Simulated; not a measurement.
# Cl4Be2, r2SCAN: a self-consistent calculation at fixed positions

Program: an electronic-structure code (development build), plane waves with its own PAW datasets. The cell is a known structure type with other elements put in, then strained and with its atoms displaced. It was generated, and needn't be a real material.

## Input

Lengths are in Å, energies in eV and positions fractional. Keys for the starting density, mixing and convergence are left out.

```yaml
crystal:
  lattice:
    - [0.02944, -0.013752, 5.290856]
    - [5.372025, 0.055252, 0.029578]
    - [2.722908, 5.151633, -2.643546]
  atoms:
    - { symbol: Cl, position: [0.086425, 0.118303, 0.202551] }
    - { symbol: Cl, position: [0.882366, 0.882226, 0.777483] }
    - { symbol: Cl, position: [0.421641, 0.324967, 0.813013] }
    - { symbol: Cl, position: [0.586991, 0.657359, 0.22594] }
    - { symbol: Be, position: [0.241556, 0.986441, 0.011232] }
    - { symbol: Be, position: [0.735636, 0.01134, 0.001563] }
kpoints:
  mp_grid: { grid: [4, 4, 4], shift: [0.0, 0.5, 0.0] }
magnetization:
  spin_polarized: false
scf:
  occupations: { method: fermi_dirac }
  lower_state_search: "off"
hamiltonian:
  pseudopotentials: { kind: paw }
  xc: r2scan
basis:
  ecutwfc: 500
```

## Result

- Free energy: -4530.1319 eV per cell, -755.0220 eV per atom (its zero depends on the PAW datasets)
- Energy extrapolated to zero smearing: -4530.1319 eV per cell
- Valence electrons: 32
- k-points at the start of the run: 32
- Spin: not polarised

Electrons near each atom are the smooth valence density's integral over a sphere (radii in Å: Cl 1.28, Be 1.31). The spheres may overlap, only waves up to 11 Å⁻¹ are summed, and the values aren't ionic charges.

| Atom | Electrons |
|---|---|
| Cl 1 | 6.31 |
| Cl 2 | 6.24 |
| Cl 3 | 6.33 |
| Cl 4 | 6.27 |
| Be 5 | 2.19 |
| Be 6 | 2.40 |

Long-wave Fourier components of the smooth valence density, as the integral over the cell of the density times exp(-iG·r), in electrons:

| h k l | d, Å | Re | Im |
|---|---|---|---|
| 0 0 1 | 5.116 | 7.84 | -0.28 |
| 0 1 1 | 4.796 | 4.37 | -0.87 |
| 0 1 0 | 4.716 | 4.58 | -0.28 |
| 1 0 -1 | 4.710 | 0.67 | -0.45 |
| 1 0 0 | 4.689 | -0.80 | 1.11 |
| 1 1 0 | 3.790 | 1.88 | 0.20 |
| 1 -1 -1 | 3.748 | -1.17 | -0.05 |
| 1 1 1 | 3.061 | -13.3 | -0.38 |
| 1 -1 -2 | 3.050 | -13.8 | -0.95 |
| 1 1 -1 | 3.030 | 14.0 | 1.30 |
| 1 -1 0 | 2.998 | 12.8 | 0.18 |
| 0 1 2 | 2.906 | 0.06 | -1.99 |
| 1 0 -2 | 2.874 | 0.26 | 0.77 |
| 1 0 1 | 2.860 | -1.06 | -0.60 |

This state isn't known to be the ground state.
